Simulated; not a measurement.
# PdSc, r2SCAN: a self-consistent calculation at fixed positions

Program: an electronic-structure code (development build), plane waves with its own PAW datasets. The cell is a crystal's, with a point defect. It was generated, and needn't be a real material.

## Input

Lengths are in Å, energies in eV and positions fractional. Keys for the starting density, mixing and convergence are left out.

```yaml
crystal:
  lattice:
    - [-3.0e-06, 3.049626, 3.049691]
    - [3.049663, -1.5e-05, 3.049702]
    - [3.04966, 3.049635, -1.2e-05]
  atoms:
    - { symbol: Pd, position: [0.756193, 0.733429, 0.74105] }
    - { symbol: Sc, position: [0.508886, 0.523121, 0.45439] }
kpoints:
  mp_grid: { grid: [5, 5, 5], shift: [0.0, 0.0, 0.0] }
magnetization:
  spin_polarized: false
scf:
  occupations: { method: fermi_dirac }
  lower_state_search: "off"
hamiltonian:
  pseudopotentials: { kind: paw }
  xc: r2scan
basis:
  ecutwfc: 500
```

## Result

- Free energy: -9126.2870 eV per cell, -4563.1435 eV per atom (its zero depends on the PAW datasets)
- Energy extrapolated to zero smearing: -9126.2510 eV per cell
- Valence electrons: 29
- k-points at the start of the run: 63
- Spin: not polarised

Electrons near each atom are the smooth valence density's integral over a sphere (radii in Å: Pd 1.40, Sc 1.40). The spheres may overlap, only waves up to 11 Å⁻¹ are summed, and the values aren't ionic charges.

| Atom | Electrons |
|---|---|
| Pd 1 | 17.37 |
| Sc 2 | 9.44 |

Long-wave Fourier components of the smooth valence density, as its integral over the cell times exp(-iG·r), in electrons:

| h k l | d, Å | Re | Im |
|---|---|---|---|
| 0 1 0 | 3.522 | -8.27 | 14.0 |
| 0 0 1 | 3.522 | -7.42 | 11.1 |
| 1 0 0 | 3.521 | -6.46 | 13.5 |
| 1 1 1 | 3.521 | -5.37 | -13.6 |
| 1 1 0 | 3.050 | -5.58 | -2.04 |
| 0 1 1 | 3.050 | -5.39 | -0.99 |
| 1 0 1 | 3.050 | -5.64 | 1.25 |
| 1 0 -1 | 2.156 | 12.5 | -2.30 |
| 1 2 1 | 2.156 | 12.6 | 1.57 |
| 0 1 -1 | 2.156 | 12.4 | -1.50 |
| 2 1 1 | 2.156 | 12.8 | 0.81 |
| 1 -1 0 | 2.156 | 12.7 | -0.77 |
| 1 1 2 | 2.156 | 12.3 | 3.09 |
| 1 2 0 | 1.839 | -2.25 | -5.08 |

This state isn't known to be the ground state.
